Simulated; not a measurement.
# InKRb2F6, r2SCAN: a self-consistent calculation at fixed positions

Program: an electronic-structure code (development build), plane waves with its own PAW datasets. The cell is strained, with displaced atoms. It was generated, and needn't be a real material. It carries a charge of -2 e.

## Input

Lengths are in Å, energies in eV and positions fractional. Keys for the starting density, mixing and convergence are left out.

```yaml
crystal:
  lattice:
    - [-0.065939, 4.477191, 4.330526]
    - [4.493562, 0.005912, 4.258676]
    - [4.562985, 4.474764, -0.063511]
  atoms:
    - { symbol: In, position: [0.029067, 0.01758, 0.982401] }
    - { symbol: K, position: [0.492243, 0.478841, 0.506684] }
    - { symbol: Rb, position: [0.31461, 0.231955, 0.217944] }
    - { symbol: Rb, position: [0.757137, 0.71804, 0.767985] }
    - { symbol: F, position: [0.234829, 0.188964, 0.808779] }
    - { symbol: F, position: [0.781826, 0.739809, 0.227424] }
    - { symbol: F, position: [0.804994, 0.17835, 0.252965] }
    - { symbol: F, position: [0.252662, 0.808508, 0.734737] }
    - { symbol: F, position: [0.162431, 0.821593, 0.238946] }
    - { symbol: F, position: [0.76232, 0.229558, 0.789869] }
kpoints:
  mp_grid: { grid: [4, 4, 4], shift: [0.5, 0.5, 0.5] }
magnetization:
  spin_polarized: false
scf:
  occupations: { method: fermi_dirac }
  lower_state_search: "off"
hamiltonian:
  pseudopotentials: { kind: paw }
  xc: r2scan
total_charge: -2
basis:
  ecutwfc: 500
```

## Result

- Free energy: -18557.7129 eV per cell, -1855.7713 eV per atom (its zero depends on the PAW datasets)
- Energy extrapolated to zero smearing: -18557.6857 eV per cell
- Valence electrons: 84
- k-points at the start of the run: 32
- Spin: not polarised

Electrons near each atom are the smooth valence density's integral over a sphere (radii in Å: In 1.40, K 1.40, Rb 1.40, F 0.96). The spheres may overlap, only waves up to 11 Å⁻¹ are summed, and the values aren't ionic charges.

| Atom | Electrons |
|---|---|
| In 1 | 13.45 |
| K 2 | 8.02 |
| Rb 3 | 7.54 |
| Rb 4 | 7.53 |
| F 5 | 7.04 |
| F 6 | 6.75 |
| F 7 | 6.80 |
| F 8 | 6.77 |
| F 9 | 6.90 |
| F 10 | 6.78 |

Long-wave Fourier components of the smooth valence density, as the integral over the cell of the density times exp(-iG·r), in electrons:

| h k l | d, Å | Re | Im |
|---|---|---|---|
| 1 0 0 | 5.193 | 8.82 | -1.17 |
| 0 0 1 | 5.189 | 9.91 | 0.90 |
| 1 1 1 | 5.091 | 9.58 | -2.98 |
| 0 1 0 | 5.082 | 13.5 | -2.00 |
| 0 1 1 | 4.560 | 17.6 | -4.46 |
| 1 0 1 | 4.473 | 18.1 | -3.93 |
| 1 1 0 | 4.325 | 17.1 | -3.58 |
| 1 1 2 | 3.194 | 11.3 | 1.39 |
| 1 -1 0 | 3.192 | 14.3 | -8.91 |
| 1 0 -1 | 3.187 | 10.0 | 1.42 |
| 2 1 1 | 3.112 | 10.6 | -9.20 |
| 0 1 -1 | 3.106 | 11.3 | -2.50 |
| 1 2 1 | 3.091 | 12.0 | -4.10 |
| 0 1 2 | 2.755 | 1.30 | -0.41 |

This state isn't known to be the ground state.
